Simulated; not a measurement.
# Hf4Be8, a composed functional: a self-consistent calculation at fixed positions

Program: an electronic-structure code (development build), plane waves with its own PAW datasets. The cell is a known structure type with other elements put in, at an estimated volume. It was generated, and needn't be a real material.

## Input

Lengths are in Å, energies in eV and positions fractional. Keys for the starting density, mixing and convergence are left out.

```yaml
crystal:
  lattice:
    - [4.529717, 0.0, 0.0]
    - [-2.264858, 3.922853, 0.0]
    - [0.0, 0.0, 7.447961]
  atoms:
    - { symbol: Hf, position: [0.3333, 0.6667, 0.063] }
    - { symbol: Hf, position: [0.6666, 0.3333, 0.563] }
    - { symbol: Hf, position: [0.3333, 0.6667, 0.437] }
    - { symbol: Hf, position: [0.6667, 0.3334, 0.937] }
    - { symbol: Be, position: [0.833, 0.666, 0.25] }
    - { symbol: Be, position: [0.167, 0.833, 0.75] }
    - { symbol: Be, position: [0.334, 0.167, 0.25] }
    - { symbol: Be, position: [0.167, 0.334, 0.75] }
    - { symbol: Be, position: [0.833, 0.167, 0.25] }
    - { symbol: Be, position: [0.666, 0.833, 0.75] }
    - { symbol: Be, position: [0.0, 0.0, 0.0] }
    - { symbol: Be, position: [0.0, 0.0, 0.5] }
kpoints:
  mp_grid: { grid: [5, 5, 3], shift: [0.0, 0.0, 0.0] }
magnetization:
  spin_polarized: false
scf:
  occupations: { method: fermi_dirac, width: 0.0419 }
  lower_state_search: "off"
hamiltonian:
  pseudopotentials: { kind: paw }
  xc: { exchange: { pbe: 0.69, b88: 0.31 }, correlation: pbe }
basis:
  ecutwfc: 420
```

## Result

- Free energy: -63672.0004 eV per cell, -5306.0000 eV per atom (its zero depends on the PAW datasets)
- Energy extrapolated to zero smearing: -63671.9695 eV per cell
- Valence electrons: 120
- k-points at the start of the run: 24
- Spin: not polarised

Electrons near each atom are the smooth valence density's integral over a sphere (radii in Å: Hf 1.40, Be 1.31). The spheres may overlap, only waves up to 11 Å⁻¹ are summed, and the values aren't ionic charges.

| Atom | Electrons |
|---|---|
| Hf 1 | 24.46 |
| Hf 2 | 24.46 |
| Hf 3 | 24.46 |
| Hf 4 | 24.46 |
| Be 5 | 2.41 |
| Be 6 | 2.41 |
| Be 7 | 2.41 |
| Be 8 | 2.41 |
| Be 9 | 2.41 |
| Be 10 | 2.41 |
| Be 11 | 2.41 |
| Be 12 | 2.41 |

Long-wave Fourier components of the smooth valence density, as its integral over the cell times exp(-iG·r), in electrons:

| h k l | d, Å | Re | Im |
|---|---|---|---|
| 0 1 0 | 3.923 | -37.3 | 0.01 |
| 1 0 0 | 3.923 | -37.3 | -0.01 |
| 1 -1 0 | 3.923 | -37.3 | -0.01 |
| 0 0 2 | 3.724 | 51.5 | 0.00 |
| 0 1 1 | 3.471 | 23.9 | 0.00 |
| 0 1 -1 | 3.471 | -23.9 | 0.01 |
| 1 0 1 | 3.471 | -23.9 | 0.00 |
| 1 0 -1 | 3.471 | 23.9 | 0.01 |
| 1 -1 1 | 3.471 | 23.9 | 0.01 |
| 1 -1 -1 | 3.471 | -23.9 | -0.01 |
| 0 1 2 | 2.701 | -22.1 | 0.00 |
| 0 1 -2 | 2.701 | -22.1 | 0.01 |
| 1 0 2 | 2.701 | -22.1 | 0.00 |
| 1 0 -2 | 2.701 | -22.1 | -0.01 |

This state isn't known to be the ground state.
